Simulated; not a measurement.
# Co4P4, a composed functional +U: a self-consistent calculation at fixed positions

Program: an electronic-structure code (development build), plane waves with its own PAW datasets. The cell is a known structure type with other elements put in, at an estimated volume. It was generated, and needn't be a real material.

## Input

Lengths are in Å, energies in eV and positions fractional. Keys for the starting density, mixing and convergence are left out.

```yaml
crystal:
  lattice:
    - [5.096168, 0.0, 0.0]
    - [0.0, 5.683998, 0.0]
    - [0.0, 0.0, 3.041214]
  atoms:
    - { symbol: Co, position: [0.002, 0.2004, 0.25] }
    - { symbol: Co, position: [0.998, 0.7996, 0.75] }
    - { symbol: Co, position: [0.498, 0.7004, 0.75] }
    - { symbol: Co, position: [0.502, 0.2996, 0.25] }
    - { symbol: P, position: [0.1912, 0.5684, 0.296] }
    - { symbol: P, position: [0.8088, 0.4316, 0.796] }
    - { symbol: P, position: [0.3088, 0.0684, 0.796] }
    - { symbol: P, position: [0.6912, 0.9316, 0.296] }
kpoints:
  mp_grid: { grid: [4, 3, 6], shift: [0.5, 0.5, 0.5] }
magnetization:
  spin_polarized: false
scf:
  occupations: { method: fermi_dirac }
  lower_state_search: "off"
hamiltonian:
  pseudopotentials: { kind: paw }
  xc: { exchange: b88, correlation: vwn5 }
  hubbard:
    projectors: all-electron-ortho-atomic
    sites: [{ species: P, l: p, u_eff: 7.57 }]
basis:
  ecutwfc: 420
```

## Result

- Free energy: -23730.0335 eV per cell, -2966.2542 eV per atom (its zero depends on the PAW datasets)
- Energy extrapolated to zero smearing: -23729.9495 eV per cell
- Valence electrons: 88
- k-points at the start of the run: 12
- Spin: not polarised

Electrons near each atom are the smooth valence density's integral over a sphere (radii in Å: Co 1.39, P 1.39). The spheres may overlap, only waves up to 11 Å⁻¹ are summed, and the values aren't ionic charges.

| Atom | Electrons |
|---|---|
| Co 1 | 17.62 |
| Co 2 | 17.62 |
| Co 3 | 17.62 |
| Co 4 | 17.62 |
| P 5 | 5.36 |
| P 6 | 5.36 |
| P 7 | 5.36 |
| P 8 | 5.36 |

Eigenvalues of the Hubbard occupation matrices (for one spin):

- P 5 3p: 0.57 0.59 0.70
- P 6 3p: 0.57 0.59 0.70
- P 7 3p: 0.57 0.59 0.70
- P 8 3p: 0.57 0.59 0.70

Long-wave Fourier components of the smooth valence density, as its integral over the cell times exp(-iG·r), in electrons:

| h k l | d, Å | Re | Im |
|---|---|---|---|
| 1 1 0 | 3.794 | 13.7 | 0.00 |
| 1 -1 0 | 3.794 | 13.7 | 0.00 |
| 0 2 0 | 2.842 | -35.9 | 0.00 |
| 0 1 1 | 2.682 | -43.1 | -0.77 |
| 0 1 -1 | 2.682 | 43.1 | -0.77 |
| 2 0 0 | 2.548 | 42.6 | 0.00 |
| 1 2 0 | 2.482 | -3.38 | 0.00 |
| 1 -2 0 | 2.482 | 3.38 | 0.00 |
| 1 1 1 | 2.373 | 2.91 | -0.93 |
| 1 1 -1 | 2.373 | -2.91 | -0.93 |
| 1 -1 1 | 2.373 | 2.91 | -0.93 |
| 1 -1 -1 | 2.373 | -2.91 | -0.93 |
| 2 1 0 | 2.325 | 0.04 | 0.00 |
| 2 -1 0 | 2.325 | -0.04 | 0.00 |

This state isn't known to be the ground state.
